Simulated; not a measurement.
# N2F6H6Ga2, PBE: a self-consistent calculation at fixed positions

Program: an electronic-structure code (development build), plane waves with its own PAW datasets. The cell is strained, with displaced atoms. It was generated, and needn't be a real material.

## Input

Lengths are in Å, energies in eV and positions fractional. Keys for the starting density, mixing and convergence are left out.

```yaml
crystal:
  lattice:
    - [-5.378227, -0.078516, 0.046738]
    - [-0.078516, -5.324175, 0.08359]
    - [-0.003077, 2.586371, 4.798118]
  atoms:
    - { symbol: "N", position: [0.757413, 0.330095, 0.167912] }
    - { symbol: "N", position: [0.222143, 0.84006, 0.199709] }
    - { symbol: F, position: [0.720794, 0.95716, 0.416106] }
    - { symbol: F, position: [0.278641, 0.437679, 0.426153] }
    - { symbol: F, position: [0.499356, 0.399507, 0.798827] }
    - { symbol: F, position: [0.500024, 0.909715, 0.827794] }
    - { symbol: H, position: [0.736359, 0.546469, 0.273344] }
    - { symbol: H, position: [0.280852, 0.720382, 0.264941] }
    - { symbol: H, position: [0.262904, 0.041368, 0.272801] }
    - { symbol: H, position: [0.71603, 0.23406, 0.270765] }
    - { symbol: Ga, position: [0.764566, 0.170393, 0.815039] }
    - { symbol: Ga, position: [0.248977, 0.660434, 0.81212] }
    - { symbol: H, position: [0.941178, 0.379254, 0.226332] }
    - { symbol: H, position: [0.061277, 0.871923, 0.229815] }
    - { symbol: F, position: [0.000574, 0.382316, 0.758481] }
    - { symbol: F, position: [0.967462, 0.895157, 0.796018] }
kpoints:
  mp_grid: { grid: [4, 4, 4], shift: [0.0, 0.5, 0.0] }
magnetization:
  spin_polarized: false
scf:
  occupations: { method: fermi_dirac }
  lower_state_search: "off"
hamiltonian:
  pseudopotentials: { kind: paw }
  xc: pbe
basis:
  ecutwfc: 420
```

## Result

- Free energy: -13283.9720 eV per cell, -830.2482 eV per atom (its zero depends on the PAW datasets)
- Energy extrapolated to zero smearing: -13283.9720 eV per cell
- Valence electrons: 84
- k-points at the start of the run: 32
- Spin: not polarised

Electrons near each atom are the smooth valence density's integral over a sphere (radii in Å: N 1.02, F 0.96, H 0.66, Ga 1.40). The spheres may overlap, only waves up to 11 Å⁻¹ are summed, and the values aren't ionic charges.

| Atom | Electrons |
|---|---|
| N 1 | 5.77 |
| N 2 | 5.88 |
| F 3 | 6.71 |
| F 4 | 6.72 |
| F 5 | 6.80 |
| F 6 | 6.76 |
| H 7 | 0.93 |
| H 8 | 1.17 |
| H 9 | 1.00 |
| H 10 | 1.09 |
| Ga 11 | 14.02 |
| Ga 12 | 13.29 |
| H 13 | 0.92 |
| H 14 | 1.29 |
| F 15 | 6.79 |
| F 16 | 6.82 |

Long-wave Fourier components of the smooth valence density, as its integral over the cell times exp(-iG·r), in electrons:

| h k l | d, Å | Re | Im |
|---|---|---|---|
| 1 0 0 | 5.376 | 0.45 | 1.29 |
| 0 0 1 | 4.838 | 7.54 | 25.8 |
| 0 1 0 | 4.724 | 0.46 | -1.90 |
| 0 1 -1 | 4.602 | 0.30 | 2.47 |
| 1 0 1 | 3.626 | -0.82 | 2.23 |
| 1 1 0 | 3.610 | 20.7 | 16.2 |
| 1 0 -1 | 3.566 | 1.13 | 0.51 |
| 1 1 -1 | 3.526 | 21.0 | -16.4 |
| 1 -1 0 | 3.491 | -19.2 | 16.7 |
| 1 -1 1 | 3.467 | -22.4 | -15.7 |
| 0 1 1 | 2.797 | 2.53 | -0.20 |
| 0 1 -2 | 2.721 | 2.74 | -3.22 |
| 2 0 0 | 2.688 | -13.6 | 2.62 |
| 0 2 -1 | 2.660 | -13.0 | 0.01 |

This state isn't known to be the ground state.
